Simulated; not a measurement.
# Zr4O12Ba4, PBE +U: a self-consistent calculation at fixed positions

Program: an electronic-structure code (development build), plane waves with its own PAW datasets. The cell is a crystal's, with a point defect. It was generated, and needn't be a real material.

## Input

Lengths are in Å, energies in eV and positions fractional. Keys for the starting density, mixing and convergence are left out.

```yaml
crystal:
  lattice:
    - [4.16154598, 4.16154598, 0.0]
    - [-4.16154598, 4.16154598, 0.0]
    - [0.0, 0.0, 8.32309196]
  atoms:
    - { symbol: Zr, position: [0.0, 0.0, 0.0] }
    - { symbol: Zr, position: [0.0, 0.0, 0.5] }
    - { symbol: Zr, position: [0.5, 0.5, 0.009035208] }
    - { symbol: Zr, position: [0.5, 0.5, 0.490964792] }
    - { symbol: O, position: [0.25, 0.75, 0.0] }
    - { symbol: O, position: [0.25, 0.75, 0.5] }
    - { symbol: O, position: [0.75, 0.25, 0.0] }
    - { symbol: O, position: [0.75, 0.25, 0.5] }
    - { symbol: O, position: [0.25, 0.25, 0.0] }
    - { symbol: O, position: [0.25, 0.25, 0.5] }
    - { symbol: O, position: [0.75, 0.75, 0.0] }
    - { symbol: O, position: [0.75, 0.75, 0.5] }
    - { symbol: O, position: [0.0, 0.0, 0.25] }
    - { symbol: O, position: [0.0, 0.0, 0.75] }
    - { symbol: O, position: [0.5, 0.5, 0.25] }
    - { symbol: O, position: [0.5, 0.5, 0.75], spin: 1.0 }
    - { symbol: Ba, position: [0.5, 0.0, 0.25] }
    - { symbol: Ba, position: [0.5, 0.0, 0.75] }
    - { symbol: Ba, position: [0.0, 0.5, 0.25] }
    - { symbol: Ba, position: [0.0, 0.5, 0.75] }
kpoints:
  mp_grid: { grid: [3, 3, 2], shift: [0.0, 0.0, 0.5] }
magnetization:
  spin_polarized: true
scf:
  occupations: { method: fermi_dirac }
hamiltonian:
  pseudopotentials: { kind: paw }
  xc: pbe
  hubbard:
    projectors: all-electron-ortho-atomic
    sites: [{ species: O, l: p, u_eff: 8.07 }]
basis:
  ecutwfc: 420
total_charge: 1
```

## Result

- Free energy: -47354.5142 eV per cell, -2367.7257 eV per atom (its zero depends on the PAW datasets)
- Energy extrapolated to zero smearing: -47354.5142 eV per cell
- Valence electrons: 159
- k-points at the start of the run: 9 (the crystal's symmetry wasn't imposed)
- Spin: collinear
- Total spin moment of the cell: about 1.0 μB

Electrons near each atom are the smooth valence density's integral over a sphere (radii in Å: Zr 1.40, O 0.95, Ba 1.40). The spheres may overlap, only waves up to 11 Å⁻¹ are summed, and the values aren't ionic charges. The spin moments are the program's own, from other spheres that don't overlap.

| Atom | Electrons | Spin moment, μB |
|---|---|---|
| Zr 1 | 10.29 | 0.00 |
| Zr 2 | 10.29 | 0.00 |
| Zr 3 | 10.34 | -0.01 |
| Zr 4 | 10.34 | -0.01 |
| O 5 | 5.84 | 0.00 |
| O 6 | 5.84 | 0.00 |
| O 7 | 5.84 | 0.00 |
| O 8 | 5.84 | 0.00 |
| O 9 | 5.84 | 0.02 |
| O 10 | 5.84 | 0.02 |
| O 11 | 5.84 | 0.02 |
| O 12 | 5.84 | 0.02 |
| O 13 | 5.84 | 0.00 |
| O 14 | 5.84 | 0.00 |
| O 15 | 5.89 | 0.00 |
| O 16 | 5.56 | 0.81 |
| Ba 17 | 7.35 | 0.00 |
| Ba 18 | 7.34 | 0.01 |
| Ba 19 | 7.35 | 0.00 |
| Ba 20 | 7.34 | 0.01 |

Long-wave Fourier components of the smooth valence density, as its integral over the cell times exp(-iG·r), in electrons:

| h k l | d, Å | Re | Im |
|---|---|---|---|
| 0 0 1 | 8.323 | 0.00 | -1.40 |
| 0 1 0 | 5.885 | 0.33 | 0.00 |
| 1 0 0 | 5.885 | 0.33 | 0.00 |
| 0 1 1 | 4.805 | 0.00 | 1.24 |
| 0 1 -1 | 4.805 | 0.00 | -1.24 |
| 1 0 1 | 4.805 | 0.00 | 1.24 |
| 1 0 -1 | 4.805 | 0.00 | -1.24 |
| 0 0 2 | 4.162 | 31.0 | 0.00 |
| 1 1 0 | 4.162 | 30.5 | 0.00 |
| 1 -1 0 | 4.162 | 30.2 | 0.00 |
| 1 1 1 | 3.722 | 0.00 | -0.98 |
| 1 1 -1 | 3.722 | 0.00 | 0.98 |
| 1 -1 1 | 3.722 | 0.00 | -1.11 |
| 1 -1 -1 | 3.722 | 0.00 | 1.11 |

This state isn't known to be the ground state.
